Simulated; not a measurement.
# Ru2Si2Lu, r2SCAN0: a self-consistent calculation at fixed positions

Program: an electronic-structure code (development build), plane waves with its own PAW datasets. The cell is a known structure type with other elements put in, at an estimated volume. It was generated, and needn't be a real material.

## Input

Lengths are in Å, energies in eV and positions fractional. Keys for the starting density, mixing and convergence are left out.

```yaml
crystal:
  lattice:
    - [0.0, 4.099821, 0.0]
    - [4.099821, 0.0, 0.0]
    - [2.04991, 2.04991, -4.797329]
  atoms:
    - { symbol: Ru, position: [0.75, 0.25, 0.5] }
    - { symbol: Ru, position: [0.25, 0.75, 0.5] }
    - { symbol: Si, position: [0.3684, 0.3684, 0.2632] }
    - { symbol: Si, position: [0.6316, 0.6316, 0.7368] }
    - { symbol: Lu, position: [0.0, 0.0, 0.0] }
kpoints:
  mp_grid: { grid: [3, 3, 3], shift: [0, 0, 0] }
magnetization:
  spin_polarized: false
scf:
  occupations: { method: fermi_dirac }
hamiltonian:
  pseudopotentials: { kind: paw }
  xc: r2scan0
basis:
  ecutwfc: 500
```

## Result

The hybrid ran on the mesh above. Its free energy and density were then corrected to a 5×5×4 mesh, by adding the change that an r2SCAN run showed between the two meshes.

- Free energy: -27800.2465 eV per cell, -5560.0493 eV per atom (its zero depends on the PAW datasets)
- Valence electrons: 65
- k-points at the start of the run: 6
- Spin: not polarised

Electrons near each atom are the smooth valence density's integral over a sphere (radii in Å: Ru 1.40, Si 1.40, Lu 1.40). The spheres may overlap, only waves up to 11 Å⁻¹ are summed, and the values aren't ionic charges.

| Atom | Electrons |
|---|---|
| Ru 1 | 15.65 |
| Ru 2 | 15.65 |
| Si 3 | 4.09 |
| Si 4 | 4.09 |
| Lu 5 | 22.73 |

Long-wave Fourier components of the smooth valence density, as its integral over the cell times exp(-iG·r), in electrons:

| h k l | d, Å | Re | Im |
|---|---|---|---|
| 0 0 1 | 4.797 | -5.59 | 0.00 |
| 0 1 0 | 3.770 | 16.8 | 0.00 |
| 0 1 1 | 3.770 | 16.8 | 0.00 |
| 1 0 0 | 3.770 | 16.8 | 0.00 |
| 1 0 1 | 3.770 | 16.8 | 0.00 |
| 1 -1 0 | 2.899 | -0.08 | 0.00 |
| 1 1 1 | 2.899 | -0.08 | 0.00 |
| 0 1 2 | 2.522 | 16.2 | 0.00 |
| 0 1 -1 | 2.522 | 16.2 | 0.00 |
| 1 0 2 | 2.522 | 16.2 | 0.00 |
| 1 0 -1 | 2.522 | 16.2 | 0.00 |
| 1 1 2 | 2.481 | 30.8 | 0.00 |
| 1 -1 -1 | 2.481 | 30.8 | 0.00 |
| 1 1 0 | 2.481 | 30.8 | 0.00 |

This state isn't known to be the ground state.
